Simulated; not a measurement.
# RbCuF3, r2SCANh: a self-consistent calculation at fixed positions

Program: an electronic-structure code (development build), plane waves with its own PAW datasets. The cell is a known structure type with other elements put in, at an estimated volume. It was generated, and needn't be a real material.

## Input

Lengths are in Å, energies in eV and positions fractional. Keys for the starting density, mixing and convergence are left out.

```yaml
crystal:
  lattice:
    - [4.28203247, 0.0, 0.0]
    - [0.0, 4.28203247, 0.0]
    - [0.0, 0.0, 4.28203247]
  atoms:
    - { symbol: Rb, position: [0.0, 0.0, 0.0] }
    - { symbol: Cu, position: [0.5, 0.5, 0.5] }
    - { symbol: F, position: [0.0, 0.5, 0.5] }
    - { symbol: F, position: [0.5, 0.0, 0.5] }
    - { symbol: F, position: [0.5, 0.5, 0.0] }
kpoints:
  mp_grid: { grid: [3, 3, 3], shift: [0, 0, 0] }
magnetization:
  spin_polarized: false
scf:
  occupations: { method: fermi_dirac }
hamiltonian:
  pseudopotentials: { kind: paw }
  xc: r2scanh
basis:
  ecutwfc: 500
```

## Result

The hybrid ran on the mesh above. Its free energy and density were then corrected to a 4×4×4 mesh, by adding the change that an r2SCAN run showed between the two meshes.

- Free energy: -12339.0745 eV per cell, -2467.8149 eV per atom (its zero depends on the PAW datasets)
- Valence electrons: 49
- k-points at the start of the run: 4
- Spin: not polarised

Electrons near each atom are the smooth valence density's integral over a sphere (radii in Å: Rb 1.40, Cu 1.40, F 0.96). The spheres may overlap, only waves up to 11 Å⁻¹ are summed, and the values aren't ionic charges.

| Atom | Electrons |
|---|---|
| Rb 1 | 7.54 |
| Cu 2 | 18.14 |
| F 3 | 6.70 |
| F 4 | 6.70 |
| F 5 | 6.70 |

Long-wave Fourier components of the smooth valence density, as its integral over the cell times exp(-iG·r), in electrons:

| h k l | d, Å | Re | Im |
|---|---|---|---|
| 0 0 1 | 4.282 | -16.6 | 0.00 |
| 0 1 0 | 4.282 | -16.6 | 0.00 |
| 1 0 0 | 4.282 | -16.6 | 0.00 |
| 0 1 1 | 3.028 | 13.1 | 0.00 |
| 0 1 -1 | 3.028 | 13.1 | 0.00 |
| 1 0 1 | 3.028 | 13.1 | 0.00 |
| 1 0 -1 | 3.028 | 13.1 | 0.00 |
| 1 1 0 | 3.028 | 13.1 | 0.00 |
| 1 -1 0 | 3.028 | 13.1 | 0.00 |
| 1 1 1 | 2.472 | 4.54 | 0.00 |
| 1 1 -1 | 2.472 | 4.54 | 0.00 |
| 1 -1 1 | 2.472 | 4.54 | 0.00 |
| 1 -1 -1 | 2.472 | 4.54 | 0.00 |
| 0 0 2 | 2.141 | 27.1 | 0.00 |

This state isn't known to be the ground state.
